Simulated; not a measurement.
# Cu2Sc2O4, r2SCAN: a self-consistent calculation at fixed positions

Program: an electronic-structure code (development build), plane waves with its own PAW datasets. The cell matches entry 4000159 of the Crystallography Open Database, at 1.039 times its volume per atom.

## Input

Lengths are in Å, energies in eV and positions fractional. Keys for the starting density, mixing and convergence are left out.

```yaml
crystal:
  lattice:
    - [3.25755872, 0.0, 0.0]
    - [-1.62877936, 2.82112444, 0.0]
    - [0.0, 0.0, 11.55296986]
  atoms:
    - { symbol: Cu, position: [0.3333, 0.6667, 0.25] }
    - { symbol: Cu, position: [0.6666, 0.3333, 0.75] }
    - { symbol: Sc, position: [0.0, 0.0, 0.0] }
    - { symbol: Sc, position: [0.0, 0.0, 0.5] }
    - { symbol: O, position: [0.3333, 0.6667, 0.08945] }
    - { symbol: O, position: [0.6666, 0.3333, 0.58945] }
    - { symbol: O, position: [0.3333, 0.6667, 0.41055] }
    - { symbol: O, position: [0.6667, 0.3334, 0.91055] }
kpoints:
  mp_grid: { grid: [6, 6, 2], shift: [0.0, 0.0, 0.0] }
magnetization:
  spin_polarized: false
scf:
  occupations: { method: fermi_dirac }
hamiltonian:
  pseudopotentials: { kind: paw }
  xc: r2scan
basis:
  ecutwfc: 500
```

## Result

- Free energy: -19828.2670 eV per cell, -2478.5334 eV per atom (its zero depends on the PAW datasets)
- Energy extrapolated to zero smearing: -19828.2670 eV per cell
- Valence electrons: 84
- k-points at the start of the run: 40
- Spin: not polarised

Electrons near each atom are the smooth valence density's integral over a sphere (radii in Å: Cu 1.40, Sc 1.40, O 0.95). The spheres may overlap, only waves up to 11 Å⁻¹ are summed, and the values aren't ionic charges.

| Atom | Electrons |
|---|---|
| Cu 1 | 18.90 |
| Cu 2 | 18.90 |
| Sc 3 | 9.82 |
| Sc 4 | 9.82 |
| O 5 | 5.78 |
| O 6 | 5.78 |
| O 7 | 5.78 |
| O 8 | 5.78 |

Long-wave Fourier components of the smooth valence density, as its integral over the cell times exp(-iG·r), in electrons:

| h k l | d, Å | Re | Im |
|---|---|---|---|
| 0 0 2 | 5.777 | -7.12 | 0.00 |
| 0 0 4 | 2.888 | 29.9 | 0.00 |
| 1 0 0 | 2.821 | -11.0 | -0.01 |
| 1 -1 0 | 2.821 | -11.0 | -0.01 |
| 0 1 0 | 2.821 | -11.0 | 0.00 |
| 1 0 1 | 2.741 | -32.0 | -0.01 |
| 1 0 -1 | 2.741 | 32.0 | 0.01 |
| 1 -1 1 | 2.741 | 32.0 | 0.01 |
| 1 -1 -1 | 2.741 | -32.0 | -0.01 |
| 0 1 1 | 2.741 | 32.0 | 0.00 |
| 0 1 -1 | 2.741 | -32.0 | 0.00 |
| 1 0 2 | 2.535 | 20.7 | 0.01 |
| 1 0 -2 | 2.535 | 20.7 | 0.00 |
| 1 -1 2 | 2.535 | 20.7 | 0.00 |

This state isn't known to be the ground state.
